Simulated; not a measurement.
# B2La2N2Ni2, PBE: a self-consistent calculation at fixed positions

Program: an electronic-structure code (development build), plane waves with its own PAW datasets. The cell is strained, with displaced atoms. It was generated, and needn't be a real material.

## Input

Lengths are in Å, energies in eV and positions fractional. Keys for the starting density, mixing and convergence are left out.

```yaml
crystal:
  lattice:
    - [3.688727, 0.035873, 0.038379]
    - [0.035873, 3.772597, -0.034528]
    - [0.078611, -0.070722, 7.810223]
  atoms:
    - { symbol: B, position: [0.756285, 0.741682, 0.437965] }
    - { symbol: B, position: [0.259747, 0.244999, 0.562908] }
    - { symbol: La, position: [0.245227, 0.246151, 0.178389] }
    - { symbol: La, position: [0.752986, 0.75219, 0.826917] }
    - { symbol: "N", position: [0.749806, 0.756556, 0.179647] }
    - { symbol: "N", position: [0.247619, 0.253521, 0.820995] }
    - { symbol: Ni, position: [0.744438, 0.253541, 0.49349] }
    - { symbol: Ni, position: [0.228482, 0.757117, 0.501977] }
kpoints:
  mp_grid: { grid: [5, 5, 3], shift: [0.5, 0.0, 0.5] }
magnetization:
  spin_polarized: false
scf:
  occupations: { method: fermi_dirac }
  lower_state_search: "off"
hamiltonian:
  pseudopotentials: { kind: paw }
  xc: pbe
basis:
  ecutwfc: 420
```

## Result

- Free energy: -25263.4946 eV per cell, -3157.9368 eV per atom (its zero depends on the PAW datasets)
- Energy extrapolated to zero smearing: -25263.4629 eV per cell
- Valence electrons: 74
- k-points at the start of the run: 38
- Spin: not polarised

Electrons near each atom are the smooth valence density's integral over a sphere (radii in Å: B 1.15, La 1.40, N 1.02, Ni 1.38). The spheres may overlap, only waves up to 11 Å⁻¹ are summed, and the values aren't ionic charges.

| Atom | Electrons |
|---|---|
| B 1 | 3.25 |
| B 2 | 3.18 |
| La 3 | 8.29 |
| La 4 | 8.27 |
| N 5 | 4.68 |
| N 6 | 4.68 |
| Ni 7 | 18.64 |
| Ni 8 | 18.64 |

Long-wave Fourier components of the smooth valence density, as its integral over the cell times exp(-iG·r), in electrons:

| h k l | d, Å | Re | Im |
|---|---|---|---|
| 0 0 1 | 7.808 | -26.9 | -0.63 |
| 0 0 2 | 3.904 | 20.7 | 1.10 |
| 0 1 0 | 3.772 | 0.58 | -0.02 |
| 1 0 0 | 3.688 | 1.79 | 0.13 |
| 0 1 -1 | 3.421 | 1.31 | 0.32 |
| 0 1 1 | 3.372 | -1.59 | -0.07 |
| 1 0 1 | 3.361 | -1.14 | 0.00 |
| 1 0 -1 | 3.308 | -1.50 | 0.01 |
| 0 1 -2 | 2.738 | 0.80 | 0.50 |
| 1 0 2 | 2.709 | -2.15 | 0.25 |
| 0 1 2 | 2.688 | -0.34 | -0.09 |
| 1 1 0 | 2.663 | 10.7 | 1.44 |
| 1 0 -2 | 2.654 | 4.26 | 0.23 |
| 1 -1 0 | 2.611 | -10.8 | -3.01 |

This state isn't known to be the ground state.
